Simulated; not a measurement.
# In5CoHoSn, PBE: a self-consistent calculation at fixed positions

Program: an electronic-structure code (development build), plane waves with its own PAW datasets. The cell is a crystal's, with a point defect. It was generated, and needn't be a real material.

## Input

Lengths are in Å, energies in eV and positions fractional. Keys for the starting density, mixing and convergence are left out.

```yaml
crystal:
  lattice:
    - [4.781294, 0.097428, -0.037233]
    - [0.097428, 4.774918, -0.051073]
    - [-0.060684, -0.083242, 7.736461]
  atoms:
    - { symbol: In, position: [0.033795, 0.490508, 0.325544] }
    - { symbol: In, position: [0.504041, 0.003665, 0.295594] }
    - { symbol: In, position: [0.984368, 0.532915, 0.693641] }
    - { symbol: In, position: [0.546522, 0.019175, 0.703358] }
    - { symbol: Co, position: [0.020913, 0.001299, 0.52768] }
    - { symbol: In, position: [0.503113, 0.490752, 0.01459] }
    - { symbol: Ho, position: [0.952476, 0.992213, 0.000453] }
    - { symbol: Sn, position: [0.414042, 0.49553, 0.511859] }
kpoints:
  mp_grid: { grid: [4, 4, 3], shift: [0.0, 0.5, 0.0] }
magnetization:
  spin_polarized: false
scf:
  occupations: { method: fermi_dirac }
  lower_state_search: "off"
hamiltonian:
  pseudopotentials: { kind: paw }
  xc: pbe
basis:
  ecutwfc: 420
```

## Result

- Free energy: -50453.9169 eV per cell, -6306.7396 eV per atom (its zero depends on the PAW datasets)
- Energy extrapolated to zero smearing: -50453.5330 eV per cell
- Valence electrons: 117
- k-points at the start of the run: 24
- Spin: not polarised

Electrons near each atom are the smooth valence density's integral over a sphere (radii in Å: In 1.40, Co 1.39, Ho 1.40, Sn 1.40). The spheres may overlap, only waves up to 11 Å⁻¹ are summed, and the values aren't ionic charges.

| Atom | Electrons |
|---|---|
| In 1 | 11.75 |
| In 2 | 11.51 |
| In 3 | 11.70 |
| In 4 | 11.61 |
| Co 5 | 16.52 |
| In 6 | 11.42 |
| Ho 7 | 18.95 |
| Sn 8 | 12.73 |

Long-wave Fourier components of the smooth valence density, as its integral over the cell times exp(-iG·r), in electrons:

| h k l | d, Å | Re | Im |
|---|---|---|---|
| 0 0 1 | 7.734 | -13.7 | 3.18 |
| 1 0 0 | 4.778 | 11.8 | -0.24 |
| 0 1 0 | 4.771 | 11.2 | -0.15 |
| 0 1 -1 | 4.099 | 6.27 | -1.59 |
| 1 0 -1 | 4.092 | 2.70 | 8.12 |
| 1 0 1 | 4.038 | -5.80 | 15.3 |
| 0 1 1 | 4.023 | 3.30 | 2.82 |
| 0 0 2 | 3.867 | 20.1 | -6.62 |
| 1 1 0 | 3.447 | 10.4 | 14.5 |
| 1 -1 0 | 3.310 | 11.0 | 6.83 |
| 1 1 -1 | 3.179 | 14.2 | -1.81 |
| 1 1 1 | 3.118 | 9.23 | 2.64 |
| 1 -1 1 | 3.047 | 14.1 | 1.60 |
| 1 -1 -1 | 3.038 | 8.65 | -2.04 |

This state isn't known to be the ground state.
